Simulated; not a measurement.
# Tl2Ba3Cl2O4, PBE: a self-consistent calculation at fixed positions

Program: an electronic-structure code (development build), plane waves with its own PAW datasets. The cell is a crystal's, with a point defect. It was generated, and needn't be a real material.

## Input

Lengths are in Å, energies in eV and positions fractional. Keys for the starting density, mixing and convergence are left out.

```yaml
crystal:
  lattice:
    - [-0.061869, 4.29372, 0.050851]
    - [4.258717, -0.061869, -0.046498]
    - [2.234002, 1.967654, -12.742612]
  atoms:
    - { symbol: Tl, position: [0.557544, 0.57615, 0.832688] }
    - { symbol: Tl, position: [0.417715, 0.343428, 0.177218] }
    - { symbol: Ba, position: [0.032104, 0.003622, 0.996027] }
    - { symbol: Ba, position: [0.169107, 0.228929, 0.657095] }
    - { symbol: Ba, position: [0.891484, 0.828456, 0.307225] }
    - { symbol: Cl, position: [0.7296, 0.670974, 0.58119] }
    - { symbol: Cl, position: [0.29073, 0.320637, 0.42669] }
    - { symbol: O, position: [0.475199, 0.55157, 0.014381] }
    - { symbol: O, position: [0.059179, 0.636952, 0.818728] }
    - { symbol: O, position: [0.366283, 0.907816, 0.180558] }
    - { symbol: O, position: [0.831816, 0.44488, 0.168625] }
kpoints:
  mp_grid: { grid: [4, 4, 2], shift: [0.5, 0.5, 0.5] }
magnetization:
  spin_polarized: false
scf:
  occupations: { method: fermi_dirac }
  lower_state_search: "off"
hamiltonian:
  pseudopotentials: { kind: paw }
  xc: pbe
basis:
  ecutwfc: 420
```

## Result

- Free energy: -45171.2469 eV per cell, -4106.4770 eV per atom (its zero depends on the PAW datasets)
- Energy extrapolated to zero smearing: -45171.2118 eV per cell
- Valence electrons: 94
- k-points at the start of the run: 16
- Spin: not polarised

Electrons near each atom are the smooth valence density's integral over a sphere (radii in Å: Tl 1.40, Ba 1.40, Cl 1.28, O 0.95). The spheres may overlap, only waves up to 11 Å⁻¹ are summed, and the values aren't ionic charges.

| Atom | Electrons |
|---|---|
| Tl 1 | 11.43 |
| Tl 2 | 12.25 |
| Ba 3 | 7.34 |
| Ba 4 | 7.39 |
| Ba 5 | 7.43 |
| Cl 6 | 6.27 |
| Cl 7 | 6.25 |
| O 8 | 5.60 |
| O 9 | 5.58 |
| O 10 | 5.76 |
| O 11 | 5.76 |

Long-wave Fourier components of the smooth valence density, as its integral over the cell times exp(-iG·r), in electrons:

| h k l | d, Å | Re | Im |
|---|---|---|---|
| 0 0 1 | 12.740 | 14.5 | -6.49 |
| 0 0 2 | 6.370 | -11.3 | -7.05 |
| 1 0 0 | 4.248 | -7.23 | -5.73 |
| 0 0 3 | 4.247 | -13.9 | 4.47 |
| 1 0 1 | 4.216 | -9.08 | 2.95 |
| 0 1 1 | 4.213 | -13.0 | -2.94 |
| 0 1 0 | 4.184 | -18.0 | 2.64 |
| 1 0 -1 | 3.866 | -4.69 | -5.12 |
| 0 1 2 | 3.838 | -7.08 | -3.44 |
| 1 0 2 | 3.795 | -0.90 | 3.62 |
| 0 1 -1 | 3.774 | 2.55 | 10.0 |
| 1 0 -2 | 3.320 | 2.50 | -3.94 |
| 0 1 3 | 3.301 | 10.7 | 2.77 |
| 1 0 3 | 3.246 | 6.61 | 0.52 |

This state isn't known to be the ground state.
